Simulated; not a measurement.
# Cl10Li4Fe2, a composed functional: a self-consistent calculation at fixed positions

Program: an electronic-structure code (development build), plane waves with its own PAW datasets. The cell is a known structure type with other elements put in, then strained and with its atoms displaced. It was generated, and needn't be a real material.

## Input

Lengths are in Å, energies in eV and positions fractional. Keys for the starting density, mixing and convergence are left out.

```yaml
crystal:
  lattice:
    - [-0.006387, 6.203837, -0.046359]
    - [6.283427, -3.108383, 0.045906]
    - [3.477488, 0.060655, -8.526542]
  atoms:
    - { symbol: Cl, position: [0.177727, 0.010561, 0.742044] }
    - { symbol: Cl, position: [0.781793, 0.970394, 0.262404] }
    - { symbol: Cl, position: [0.020428, 0.315955, 0.866352] }
    - { symbol: Cl, position: [0.648724, 0.633888, 0.663484] }
    - { symbol: Cl, position: [0.988914, 0.637073, 0.170403] }
    - { symbol: Cl, position: [0.358407, 0.345267, 0.326483] }
    - { symbol: Li, position: [0.637045, 0.208631, 0.770908] }
    - { symbol: Li, position: [0.387846, 0.788013, 0.715735] }
    - { symbol: Li, position: [0.380534, 0.720012, 0.228608] }
    - { symbol: Li, position: [0.643876, 0.253991, 0.248047] }
    - { symbol: Fe, position: [0.026689, 0.998805, 0.01816] }
    - { symbol: Fe, position: [0.031134, 0.021246, 0.472372] }
    - { symbol: Cl, position: [0.407607, 0.185123, 0.042256] }
    - { symbol: Cl, position: [0.157082, 0.793759, 0.465941] }
    - { symbol: Cl, position: [0.548046, 0.813028, 0.994495] }
    - { symbol: Cl, position: [0.69312, 0.091439, 0.554777] }
kpoints:
  mp_grid: { grid: [4, 3, 2], shift: [0.0, 0.5, 0.0] }
magnetization:
  spin_polarized: false
scf:
  occupations: { method: fermi_dirac }
  lower_state_search: "off"
hamiltonian:
  pseudopotentials: { kind: paw }
  xc: { exchange: r2scan, correlation: pbe }
basis:
  ecutwfc: 500
```

## Result

- Free energy: -20646.3370 eV per cell, -1290.3961 eV per atom (its zero depends on the PAW datasets)
- Energy extrapolated to zero smearing: -20646.1309 eV per cell
- Valence electrons: 114
- k-points at the start of the run: 14
- Spin: not polarised

Electrons near each atom are the smooth valence density's integral over a sphere (radii in Å: Cl 1.28, Li 1.40, Fe 1.40). The spheres may overlap, only waves up to 11 Å⁻¹ are summed, and the values aren't ionic charges.

| Atom | Electrons |
|---|---|
| Cl 1 | 6.21 |
| Cl 2 | 6.23 |
| Cl 3 | 6.27 |
| Cl 4 | 6.19 |
| Cl 5 | 6.27 |
| Cl 6 | 6.30 |
| Li 7 | 2.58 |
| Li 8 | 2.88 |
| Li 9 | 3.04 |
| Li 10 | 2.77 |
| Fe 11 | 15.38 |
| Fe 12 | 15.50 |
| Cl 13 | 6.28 |
| Cl 14 | 6.31 |
| Cl 15 | 6.26 |
| Cl 16 | 6.29 |

Long-wave Fourier components of the smooth valence density, as its integral over the cell times exp(-iG·r), in electrons:

| h k l | d, Å | Re | Im |
|---|---|---|---|
| 0 0 1 | 8.538 | 0.91 | -5.99 |
| 0 1 1 | 5.961 | -0.51 | -2.64 |
| 0 1 0 | 5.824 | 38.2 | 0.06 |
| 1 -1 0 | 5.492 | 24.3 | -3.08 |
| 1 0 0 | 5.458 | 19.9 | -5.06 |
| 1 0 1 | 5.051 | -2.14 | -5.27 |
| 1 -1 -1 | 5.006 | 1.47 | 4.85 |
| 1 -1 1 | 4.310 | -2.19 | -2.16 |
| 0 1 2 | 4.294 | 38.4 | 0.26 |
| 0 0 2 | 4.269 | 16.3 | -2.18 |
| 1 0 -1 | 4.249 | -0.34 | 1.72 |
| 0 1 -1 | 4.143 | -3.13 | -1.31 |
| 1 0 2 | 3.720 | 27.0 | 0.59 |
| 1 -1 -2 | 3.674 | 23.9 | -5.51 |

This state isn't known to be the ground state.
